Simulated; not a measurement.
# Rh3Nb, PBE0: a self-consistent calculation at fixed positions

Program: an electronic-structure code (development build), plane waves with its own PAW datasets. The cell is a known structure type with other elements put in, then strained and with its atoms displaced. It was generated, and needn't be a real material.

## Input

Lengths are in Å, energies in eV and positions fractional. Keys for the starting density, mixing and convergence are left out.

```yaml
crystal:
  lattice:
    - [3.805156, -0.05767, -0.054096]
    - [-0.05767, 3.676806, -0.060823]
    - [-0.054096, -0.060823, 3.996423]
  atoms:
    - { symbol: Rh, position: [0.944643, 0.502367, 0.465651], spin: 1.0 }
    - { symbol: Rh, position: [0.465458, 0.00997, 0.512249], spin: -1.0 }
    - { symbol: Rh, position: [0.510534, 0.549969, 0.938293], spin: 1.0 }
    - { symbol: Nb, position: [0.006193, 0.926474, 0.03023], spin: -1.0 }
kpoints:
  mp_grid: { grid: [5, 5, 5], shift: [0, 0, 0] }
magnetization:
  spin_polarized: true
scf:
  occupations: { method: fermi_dirac, width: 0.0516 }
hamiltonian:
  pseudopotentials: { kind: paw }
  xc: pbe0
basis:
  ecutwfc: 420
```

## Result

- Free energy: -23767.2896 eV per cell, -5941.8224 eV per atom (its zero depends on the PAW datasets)
- Energy extrapolated to zero smearing: -23767.2892 eV per cell
- Valence electrons: 64
- k-points at the start of the run: 63
- Spin: collinear
- Total spin moment of the cell: about -0.6 μB

Electrons near each atom are the smooth valence density's integral over a sphere (radii in Å: Rh 1.40, Nb 1.40). The spheres may overlap, only waves up to 11 Å⁻¹ are summed, and the values aren't ionic charges. The spin moments are the program's own, from other spheres that don't overlap.

| Atom | Electrons | Spin moment, μB |
|---|---|---|
| Rh 1 | 16.77 | -0.23 |
| Rh 2 | 16.71 | -0.22 |
| Rh 3 | 16.90 | -0.21 |
| Nb 4 | 11.79 | 0.05 |

Long-wave Fourier components of the smooth valence density, as its integral over the cell times exp(-iG·r), in electrons:

| h k l | d, Å | Re | Im |
|---|---|---|---|
| 0 0 1 | 3.994 | -5.05 | 1.43 |
| 1 0 0 | 3.803 | -4.67 | 2.08 |
| 0 1 0 | 3.674 | -4.48 | 6.96 |
| 1 0 -1 | 2.794 | -3.31 | 6.99 |
| 0 1 -1 | 2.749 | -3.02 | 7.71 |
| 1 0 1 | 2.716 | -2.08 | -8.31 |
| 1 -1 0 | 2.685 | -3.83 | -6.61 |
| 0 1 1 | 2.661 | -4.10 | 4.18 |
| 1 1 0 | 2.602 | -4.32 | -5.66 |
| 1 -1 1 | 2.232 | 23.8 | 7.61 |
| 1 -1 -1 | 2.224 | 26.8 | 1.39 |
| 1 1 -1 | 2.224 | 24.3 | -0.16 |
| 1 1 1 | 2.139 | 24.9 | 5.38 |
| 0 0 2 | 1.997 | 20.7 | 5.07 |

This state isn't known to be the ground state.
